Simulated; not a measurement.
# Zr4Zn8, a composed functional: a self-consistent calculation at fixed positions

Program: an electronic-structure code (development build), plane waves with its own PAW datasets. The cell is disordered. It was generated, and needn't be a real material.

## Input

Lengths are in Å, energies in eV and positions fractional. Keys for the starting density, mixing and convergence are left out.

```yaml
crystal:
  lattice:
    - [6.181846, -0.37527, 1.078496]
    - [0.974016, 5.418726, 0.070728]
    - [-1.04287, 0.395898, 6.687943]
  atoms:
    - { symbol: Zr, position: [0.438804, 0.518233, 0.235023] }
    - { symbol: Zr, position: [0.982477, 0.767013, 0.854182] }
    - { symbol: Zr, position: [0.762849, 0.291557, 0.914961] }
    - { symbol: Zr, position: [0.932934, 0.519473, 0.285973] }
    - { symbol: Zn, position: [0.819585, 0.032436, 0.353311] }
    - { symbol: Zn, position: [0.090552, 0.240546, 0.618127] }
    - { symbol: Zn, position: [0.326122, 0.401203, 0.85554] }
    - { symbol: Zn, position: [0.400763, 0.953874, 0.917522] }
    - { symbol: Zn, position: [0.655823, 0.70059, 0.589373] }
    - { symbol: Zn, position: [0.170747, 0.830563, 0.482284] }
    - { symbol: Zn, position: [0.533387, 0.213887, 0.576398] }
    - { symbol: Zn, position: [0.438753, 0.016221, 0.274203] }
kpoints:
  mp_grid: { grid: [3, 4, 3], shift: [0.5, 0.0, 0.5] }
magnetization:
  spin_polarized: false
scf:
  occupations: { method: fermi_dirac }
  lower_state_search: "off"
hamiltonian:
  pseudopotentials: { kind: paw }
  xc: { exchange: r2scan, correlation: pbe }
basis:
  ecutwfc: 500
```

## Result

- Free energy: -43375.7005 eV per cell, -3614.6417 eV per atom (its zero depends on the PAW datasets)
- Energy extrapolated to zero smearing: -43375.5599 eV per cell
- Valence electrons: 144
- k-points at the start of the run: 19
- Spin: not polarised

Electrons near each atom are the smooth valence density's integral over a sphere (radii in Å: Zr 1.40, Zn 1.40). The spheres may overlap, only waves up to 11 Å⁻¹ are summed, and the values aren't ionic charges.

| Atom | Electrons |
|---|---|
| Zr 1 | 9.98 |
| Zr 2 | 9.93 |
| Zr 3 | 9.95 |
| Zr 4 | 9.96 |
| Zn 5 | 11.37 |
| Zn 6 | 11.34 |
| Zn 7 | 11.47 |
| Zn 8 | 11.18 |
| Zn 9 | 11.24 |
| Zn 10 | 11.42 |
| Zn 11 | 11.42 |
| Zn 12 | 11.47 |

Long-wave Fourier components of the smooth valence density, as the integral over the cell of the density times exp(-iG·r), in electrons:

| h k l | d, Å | Re | Im |
|---|---|---|---|
| 0 0 1 | 6.774 | -16.5 | 4.83 |
| 1 0 0 | 6.243 | -11.2 | -3.05 |
| 0 1 0 | 5.463 | 7.20 | -5.40 |
| 1 0 1 | 4.612 | 0.44 | -1.72 |
| 1 0 -1 | 4.569 | -11.4 | -8.13 |
| 1 1 0 | 4.372 | -4.53 | 5.76 |
| 0 1 1 | 4.341 | -1.86 | -6.70 |
| 0 1 -1 | 4.169 | -16.0 | 1.96 |
| 1 -1 0 | 3.892 | -6.80 | -9.48 |
| 1 1 1 | 3.742 | -0.49 | -1.47 |
| 1 1 -1 | 3.608 | -0.96 | 5.61 |
| 1 -1 -1 | 3.410 | -11.8 | -14.2 |
| 0 0 2 | 3.387 | -1.16 | 19.4 |
| 1 -1 1 | 3.341 | -5.26 | 11.4 |

This state isn't known to be the ground state.
